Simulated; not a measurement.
# Zn3Cu2Dy, PBE: a self-consistent calculation at fixed positions

Program: an electronic-structure code (development build), plane waves with its own PAW datasets. The cell is a known structure type with other elements put in, then strained and with its atoms displaced. It was generated, and needn't be a real material.

## Input

Lengths are in Å, energies in eV and positions fractional. Keys for the starting density, mixing and convergence are left out.

```yaml
crystal:
  lattice:
    - [2.587778, 4.349066, 0.048458]
    - [-2.532442, 4.317119, 0.08073]
    - [-0.025762, 0.05954, 4.185737]
  atoms:
    - { symbol: Zn, position: [0.514279, 0.473941, 0.463896] }
    - { symbol: Zn, position: [0.46147, 0.089023, 0.531055] }
    - { symbol: Zn, position: [0.040015, 0.458261, 0.477477] }
    - { symbol: Cu, position: [0.244095, 0.412131, 0.020704] }
    - { symbol: Cu, position: [0.609725, 0.705855, 0.006811] }
    - { symbol: Dy, position: [0.020041, 0.986719, 0.957453] }
kpoints:
  mp_grid: { grid: [4, 4, 4], shift: [0.0, 0.0, 0.5] }
magnetization:
  spin_polarized: false
scf:
  occupations: { method: fermi_dirac }
  lower_state_search: "off"
hamiltonian:
  pseudopotentials: { kind: paw }
  xc: pbe
basis:
  ecutwfc: 420
```

## Result

- Free energy: -33808.1563 eV per cell, -5634.6927 eV per atom (its zero depends on the PAW datasets)
- Energy extrapolated to zero smearing: -33807.7487 eV per cell
- Valence electrons: 94
- k-points at the start of the run: 32
- Spin: not polarised

Electrons near each atom are the smooth valence density's integral over a sphere (radii in Å: Zn 1.40, Cu 1.40, Dy 1.40). The spheres may overlap, only waves up to 11 Å⁻¹ are summed, and the values aren't ionic charges.

| Atom | Electrons |
|---|---|
| Zn 1 | 11.80 |
| Zn 2 | 12.02 |
| Zn 3 | 12.02 |
| Cu 4 | 19.02 |
| Cu 5 | 18.60 |
| Dy 6 | 18.00 |

Long-wave Fourier components of the smooth valence density, as its integral over the cell times exp(-iG·r), in electrons:

| h k l | d, Å | Re | Im |
|---|---|---|---|
| 1 0 0 | 4.433 | -6.63 | -12.0 |
| 0 1 0 | 4.383 | -14.1 | -0.96 |
| 1 1 0 | 4.332 | -9.73 | 1.65 |
| 0 0 1 | 4.184 | 18.6 | -0.47 |
| 0 1 1 | 3.066 | 4.76 | 25.3 |
| 1 1 1 | 3.054 | 7.26 | -2.61 |
| 1 0 1 | 3.049 | 8.87 | -0.51 |
| 1 0 -1 | 3.037 | 10.5 | -6.31 |
| 0 1 -1 | 2.988 | 5.42 | 5.87 |
| 1 1 -1 | 2.966 | 5.51 | -7.31 |
| 1 -1 0 | 2.560 | 24.0 | 13.4 |
| 2 1 0 | 2.529 | 26.1 | 13.4 |
| 1 2 0 | 2.501 | 31.2 | -0.81 |
| 2 0 0 | 2.216 | 18.4 | -16.7 |

This state isn't known to be the ground state.
